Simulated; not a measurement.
# Ir2CB2Ce, PBE: a self-consistent calculation at fixed positions

Program: an electronic-structure code (development build), plane waves with its own PAW datasets. The cell is strained, with displaced atoms. It was generated, and needn't be a real material.

## Input

Lengths are in Å, energies in eV and positions fractional. Keys for the starting density, mixing and convergence are left out.

```yaml
crystal:
  lattice:
    - [-0.02772, 4.071582, -0.098605]
    - [3.754894, -0.02772, -0.092916]
    - [1.988597, 2.154595, -5.320478]
  atoms:
    - { symbol: Ir, position: [0.744075, 0.244017, 0.506695] }
    - { symbol: Ir, position: [0.252954, 0.731079, 0.503213] }
    - { symbol: C, position: [8.4e-05, 0.9901, 0.995032] }
    - { symbol: B, position: [0.149013, 0.13657, 0.70873] }
    - { symbol: B, position: [0.842202, 0.854992, 0.291542] }
    - { symbol: Ce, position: [0.516632, 0.496708, 0.993156] }
kpoints:
  mp_grid: { grid: [5, 5, 4], shift: [0.0, 0.5, 0.5] }
magnetization:
  spin_polarized: false
scf:
  occupations: { method: fermi_dirac }
  lower_state_search: "off"
hamiltonian:
  pseudopotentials: { kind: paw }
  xc: pbe
basis:
  ecutwfc: 420
```

## Result

- Free energy: -31012.3153 eV per cell, -5168.7192 eV per atom (its zero depends on the PAW datasets)
- Energy extrapolated to zero smearing: -31012.2409 eV per cell
- Valence electrons: 56
- k-points at the start of the run: 50
- Spin: not polarised

Electrons near each atom are the smooth valence density's integral over a sphere (radii in Å: Ir 1.40, C 1.06, B 1.15, Ce 1.40). The spheres may overlap, only waves up to 11 Å⁻¹ are summed, and the values aren't ionic charges.

| Atom | Electrons |
|---|---|
| Ir 1 | 16.25 |
| Ir 2 | 16.27 |
| C 3 | 4.09 |
| B 4 | 3.52 |
| B 5 | 3.33 |
| Ce 6 | 9.30 |

Long-wave Fourier components of the smooth valence density, as its integral over the cell times exp(-iG·r), in electrons:

| h k l | d, Å | Re | Im |
|---|---|---|---|
| 0 0 1 | 5.215 | -17.6 | 1.36 |
| 1 0 1 | 3.855 | -0.66 | 0.56 |
| 1 0 0 | 3.727 | -1.89 | 0.70 |
| 0 1 1 | 3.587 | 0.10 | 0.00 |
| 0 1 0 | 3.476 | -1.75 | 0.04 |
| 1 -1 0 | 2.780 | -9.75 | 0.65 |
| 1 1 1 | 2.736 | -9.69 | -0.86 |
| 1 0 2 | 2.711 | -3.77 | 0.17 |
| 0 1 2 | 2.615 | -4.47 | -0.17 |
| 0 0 2 | 2.608 | 20.5 | -0.63 |
| 1 0 -1 | 2.580 | -2.58 | 0.40 |
| 1 1 2 | 2.495 | 20.6 | 0.65 |
| 0 1 -1 | 2.490 | -2.41 | 0.12 |
| 1 -1 -1 | 2.455 | 19.9 | -1.29 |

This state isn't known to be the ground state.
